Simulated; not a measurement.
# Te4La2Se2, PBE0: a self-consistent calculation at fixed positions

Program: an electronic-structure code (development build), plane waves with its own PAW datasets. The cell is a crystal's, with a point defect. It was generated, and needn't be a real material.

## Input

Lengths are in Å, energies in eV and positions fractional. Keys for the starting density, mixing and convergence are left out.

```yaml
crystal:
  lattice:
    - [4.209155, 0.012493, -0.012589]
    - [2.067639, -12.501117, 0.030093]
    - [0.012624, 0.012341, -4.231218]
  atoms:
    - { symbol: Te, position: [0.919397, 0.145702, 0.780252] }
    - { symbol: La, position: [0.087531, 0.8515, 0.248955] }
    - { symbol: Te, position: [0.535522, 0.858362, 0.730506] }
    - { symbol: Te, position: [0.3813, 0.162071, 0.275257] }
    - { symbol: Se, position: [0.274307, 0.407497, 0.765786] }
    - { symbol: Se, position: [0.726949, 0.595886, 0.232408] }
    - { symbol: La, position: [0.165122, 0.646634, 0.765528] }
    - { symbol: Te, position: [0.839547, 0.353566, 0.243568] }
kpoints:
  mp_grid: { grid: [3, 1, 3], shift: [0, 0, 0] }
magnetization:
  spin_polarized: false
scf:
  occupations: { method: cold, width: 0.0244 }
hamiltonian:
  pseudopotentials: { kind: paw }
  xc: pbe0
basis:
  ecutwfc: 420
```

## Result

The hybrid ran on the mesh above. Its free energy and density were then corrected to a 4×2×4 mesh, by adding the change that a PBE run showed between the two meshes.

- Free energy: -51385.7044 eV per cell, -6423.2131 eV per atom (its zero depends on the PAW datasets)
- Valence electrons: 118
- k-points at the start of the run: 5
- Spin: not polarised

Electrons near each atom are the smooth valence density's integral over a sphere (radii in Å: Te 1.40, La 1.40, Se 1.40). The spheres may overlap, only waves up to 11 Å⁻¹ are summed, and the values aren't ionic charges.

| Atom | Electrons |
|---|---|
| Te 1 | 14.06 |
| La 2 | 8.34 |
| Te 3 | 14.41 |
| Te 4 | 14.06 |
| Se 5 | 14.90 |
| Se 6 | 15.09 |
| La 7 | 8.25 |
| Te 8 | 13.87 |

Long-wave Fourier components of the smooth valence density, as the integral over the cell of the density times exp(-iG·r), in electrons:

| h k l | d, Å | Re | Im |
|---|---|---|---|
| 0 1 0 | 12.507 | -8.14 | -8.99 |
| 0 2 0 | 6.253 | -10.1 | 0.89 |
| 0 0 1 | 4.231 | 2.75 | 0.09 |
| 0 3 0 | 4.169 | -17.2 | -0.38 |
| 1 0 0 | 4.155 | 0.81 | 1.82 |
| 1 1 0 | 4.147 | -8.84 | -11.7 |
| 0 1 -1 | 4.015 | 1.27 | -9.03 |
| 0 1 1 | 4.001 | -7.94 | 6.94 |
| 1 -1 0 | 3.766 | -0.50 | 4.42 |
| 1 2 0 | 3.749 | 6.31 | -4.84 |
| 0 2 -1 | 3.514 | 13.2 | -5.22 |
| 0 2 1 | 3.495 | -10.8 | 1.33 |
| 1 -2 0 | 3.230 | -9.20 | 5.36 |
| 1 3 0 | 3.212 | -5.81 | 0.57 |

This state isn't known to be the ground state.
